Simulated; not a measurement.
# PPt3N, a composed functional: a self-consistent calculation at fixed positions

Program: an electronic-structure code (development build), plane waves with its own PAW datasets. The cell is a known structure type with other elements put in, then strained and with its atoms displaced. It was generated, and needn't be a real material.

## Input

Lengths are in Å, energies in eV and positions fractional. Keys for the starting density, mixing and convergence are left out.

```yaml
crystal:
  lattice:
    - [3.959743, -0.086232, 0.060573]
    - [-0.086232, 4.341811, 0.080086]
    - [0.060573, 0.080086, 4.195006]
  atoms:
    - { symbol: P, position: [0.020058, 0.997185, 0.973325] }
    - { symbol: Pt, position: [0.036975, 0.493987, 0.478285] }
    - { symbol: Pt, position: [0.491032, 0.997548, 0.459838] }
    - { symbol: Pt, position: [0.439565, 0.48841, 0.975915] }
    - { symbol: "N", position: [0.507599, 0.47722, 0.505018] }
kpoints:
  mp_grid: { grid: [3, 3, 3], shift: [0, 0, 0] }
magnetization:
  spin_polarized: false
scf:
  occupations: { method: methfessel_paxton, width: 0.0376 }
hamiltonian:
  pseudopotentials: { kind: paw }
  xc: { preset: r2scan0, exx: 0.099 }
basis:
  ecutwfc: 500
```

## Result

The hybrid ran on the mesh above. Its free energy and density were then corrected to a 5×4×4 mesh, by adding the change that an r2SCAN run showed between the two meshes.

- Free energy: -38745.5116 eV per cell, -7749.1023 eV per atom (its zero depends on the PAW datasets)
- Valence electrons: 64
- k-points at the start of the run: 14
- Spin: not polarised

Electrons near each atom are the smooth valence density's integral over a sphere (radii in Å: P 1.39, Pt 1.40, N 1.02). The spheres may overlap, only waves up to 11 Å⁻¹ are summed, and the values aren't ionic charges.

| Atom | Electrons |
|---|---|
| P 1 | 4.12 |
| Pt 2 | 17.44 |
| Pt 3 | 17.04 |
| Pt 4 | 17.21 |
| N 5 | 5.21 |

Long-wave Fourier components of the smooth valence density, as its integral over the cell times exp(-iG·r), in electrons:

| h k l | d, Å | Re | Im |
|---|---|---|---|
| 0 1 0 | 4.337 | -14.9 | -1.85 |
| 0 0 1 | 4.191 | -14.4 | -2.62 |
| 1 0 0 | 3.956 | -13.9 | -8.92 |
| 0 1 1 | 3.073 | -5.66 | -2.83 |
| 1 -1 0 | 2.986 | -6.18 | 4.86 |
| 0 1 -1 | 2.957 | -5.75 | 2.65 |
| 1 0 1 | 2.922 | -4.89 | -1.36 |
| 1 1 0 | 2.863 | -6.71 | 6.01 |
| 1 0 -1 | 2.833 | -5.11 | -1.07 |
| 1 -1 -1 | 2.436 | 23.1 | -3.71 |
| 1 -1 1 | 2.429 | 22.7 | 5.85 |
| 1 1 1 | 2.418 | 21.9 | 7.05 |
| 1 1 -1 | 2.313 | 21.4 | -2.18 |
| 0 2 0 | 2.168 | 24.7 | 2.51 |

This state isn't known to be the ground state.
